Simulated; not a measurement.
# La6Al6, a composed functional: a self-consistent calculation at fixed positions

Program: an electronic-structure code (development build), plane waves with its own PAW datasets. The cell is a known structure type with other elements put in, at an estimated volume. It was generated, and needn't be a real material.

## Input

Lengths are in Å, energies in eV and positions fractional. Keys for the starting density, mixing and convergence are left out.

```yaml
crystal:
  lattice:
    - [3.847263, 0.0, 0.0]
    - [1.923631, -5.370013, 0.0]
    - [0.0, 0.0, -14.285132]
  atoms:
    - { symbol: La, position: [0.07187, 0.85626, 0.8904] }
    - { symbol: La, position: [0.92813, 0.14374, 0.3904] }
    - { symbol: La, position: [0.92813, 0.14374, 0.1096] }
    - { symbol: La, position: [0.07187, 0.85626, 0.6096] }
    - { symbol: La, position: [0.3912, 0.2176, 0.75] }
    - { symbol: La, position: [0.6088, 0.7824, 0.25] }
    - { symbol: Al, position: [0.67745, 0.6451, 0.75] }
    - { symbol: Al, position: [0.32255, 0.3549, 0.25] }
    - { symbol: Al, position: [0.64055, 0.7189, 0.45059] }
    - { symbol: Al, position: [0.35945, 0.2811, 0.95059] }
    - { symbol: Al, position: [0.35945, 0.2811, 0.54941] }
    - { symbol: Al, position: [0.64055, 0.7189, 0.04941] }
kpoints:
  mp_grid: { grid: [5, 4, 2], shift: [0.5, 0.0, 0.5] }
magnetization:
  spin_polarized: false
scf:
  occupations: { method: fermi_dirac }
  lower_state_search: "off"
hamiltonian:
  pseudopotentials: { kind: paw }
  xc: { exchange: r2scan, correlation: pbe }
basis:
  ecutwfc: 500
```

## Result

- Free energy: -40821.7976 eV per cell, -3401.8165 eV per atom (its zero depends on the PAW datasets)
- Energy extrapolated to zero smearing: -40821.5908 eV per cell
- Valence electrons: 84
- k-points at the start of the run: 11
- Spin: not polarised

Electrons near each atom are the smooth valence density's integral over a sphere (radii in Å: La 1.40, Al 1.40). The spheres may overlap, only waves up to 11 Å⁻¹ are summed, and the values aren't ionic charges.

| Atom | Electrons |
|---|---|
| La 1 | 8.41 |
| La 2 | 8.41 |
| La 3 | 8.41 |
| La 4 | 8.41 |
| La 5 | 8.48 |
| La 6 | 8.48 |
| Al 7 | 2.22 |
| Al 8 | 2.22 |
| Al 9 | 2.05 |
| Al 10 | 2.05 |
| Al 11 | 2.05 |
| Al 12 | 2.05 |

Long-wave Fourier components of the smooth valence density, as its integral over the cell times exp(-iG·r), in electrons:

| h k l | d, Å | Re | Im |
|---|---|---|---|
| 0 0 2 | 7.143 | -8.28 | 0.00 |
| 0 1 0 | 5.370 | 18.4 | 0.00 |
| 0 1 1 | 5.027 | -1.03 | 0.00 |
| 0 1 -1 | 5.027 | 1.03 | 0.00 |
| 0 1 2 | 4.292 | 1.40 | 0.00 |
| 0 1 -2 | 4.292 | 1.40 | 0.00 |
| 1 1 0 | 3.622 | 7.19 | 0.00 |
| 1 0 0 | 3.622 | 7.20 | 0.00 |
| 0 0 4 | 3.571 | -5.74 | 0.00 |
| 0 1 3 | 3.563 | -19.8 | 0.00 |
| 0 1 -3 | 3.563 | 19.8 | 0.00 |
| 1 1 1 | 3.511 | -11.3 | 0.00 |
| 1 1 -1 | 3.511 | 11.3 | 0.00 |
| 1 0 1 | 3.511 | 11.3 | 0.00 |

This state isn't known to be the ground state.
